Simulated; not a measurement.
# Bi3O10V2Na, r2SCAN: a self-consistent calculation at fixed positions

Program: an electronic-structure code (development build), plane waves with its own PAW datasets. The cell is disordered. It was generated, and needn't be a real material.

## Input

Lengths are in Å, energies in eV and positions fractional. Keys for the starting density, mixing and convergence are left out.

```yaml
crystal:
  lattice:
    - [5.85074, -0.234765, -0.288318]
    - [-0.507941, 7.009517, 0.072437]
    - [0.212558, 1.27654, 6.033851]
  atoms:
    - { symbol: Bi, position: [0.932613, 0.890628, 0.881179] }
    - { symbol: O, position: [0.068476, 0.150086, 0.090812] }
    - { symbol: Bi, position: [0.437041, 0.919636, 0.746691] }
    - { symbol: O, position: [0.481384, 0.243836, 0.856922] }
    - { symbol: O, position: [0.810647, 0.884083, 0.268591] }
    - { symbol: V, position: [0.258432, 0.636289, 0.174744] }
    - { symbol: O, position: [0.766425, 0.057931, 0.464781] }
    - { symbol: O, position: [0.048077, 0.765431, 0.455676] }
    - { symbol: O, position: [0.64012, 0.598435, 0.99024] }
    - { symbol: Na, position: [0.651241, 0.560352, 0.576368] }
    - { symbol: O, position: [0.843157, 0.49099, 0.224797] }
    - { symbol: O, position: [0.489854, 0.878497, 0.360095] }
    - { symbol: V, position: [0.419149, 0.229658, 0.317631] }
    - { symbol: Bi, position: [0.083365, 0.314584, 0.658557] }
    - { symbol: O, position: [0.135227, 0.641863, 0.752225] }
    - { symbol: O, position: [0.598302, 0.037878, 0.077883] }
kpoints:
  mp_grid: { grid: [3, 3, 3], shift: [0.5, 0.0, 0.5] }
magnetization:
  spin_polarized: false
scf:
  occupations: { method: gaussian, width: 0.0605 }
  lower_state_search: "off"
hamiltonian:
  pseudopotentials: { kind: paw }
  xc: r2scan
basis:
  ecutwfc: 500
```

## Result

- Free energy: -50207.1600 eV per cell, -3137.9475 eV per atom (its zero depends on the PAW datasets)
- Energy extrapolated to zero smearing: -50207.1466 eV per cell
- Valence electrons: 140
- k-points at the start of the run: 14
- Spin: not polarised

Electrons near each atom are the smooth valence density's integral over a sphere (radii in Å: Bi 1.40, O 0.95, V 1.40, Na 1.40). The spheres may overlap, only waves up to 11 Å⁻¹ are summed, and the values aren't ionic charges.

| Atom | Electrons |
|---|---|
| Bi 1 | 12.64 |
| O 2 | 5.36 |
| Bi 3 | 12.67 |
| O 4 | 5.39 |
| O 5 | 5.27 |
| V 6 | 11.42 |
| O 7 | 5.36 |
| O 8 | 5.32 |
| O 9 | 5.37 |
| Na 10 | 8.24 |
| O 11 | 5.31 |
| O 12 | 5.40 |
| V 13 | 11.36 |
| Bi 14 | 12.56 |
| O 15 | 5.48 |
| O 16 | 5.35 |

Long-wave Fourier components of the smooth valence density, as the integral over the cell of the density times exp(-iG·r), in electrons:

| h k l | d, Å | Re | Im |
|---|---|---|---|
| 0 1 0 | 6.824 | 11.6 | 9.82 |
| 0 0 1 | 6.028 | 0.13 | 1.04 |
| 1 0 0 | 5.825 | -3.83 | -2.16 |
| 0 1 1 | 5.087 | 3.70 | 8.49 |
| 1 -1 0 | 4.694 | -1.20 | 1.73 |
| 1 1 0 | 4.207 | -11.7 | 11.3 |
| 1 0 1 | 4.194 | 4.66 | 6.22 |
| 1 0 -1 | 4.184 | -1.58 | -7.55 |
| 0 1 -1 | 4.105 | 5.63 | 1.70 |
| 1 -1 -1 | 3.994 | 5.88 | -1.58 |
| 1 1 1 | 3.687 | 19.1 | 1.62 |
| 1 -1 1 | 3.468 | 3.67 | 0.43 |
| 0 2 0 | 3.412 | -1.72 | -1.84 |
| 0 2 1 | 3.284 | -10.6 | -6.07 |

This state isn't known to be the ground state.
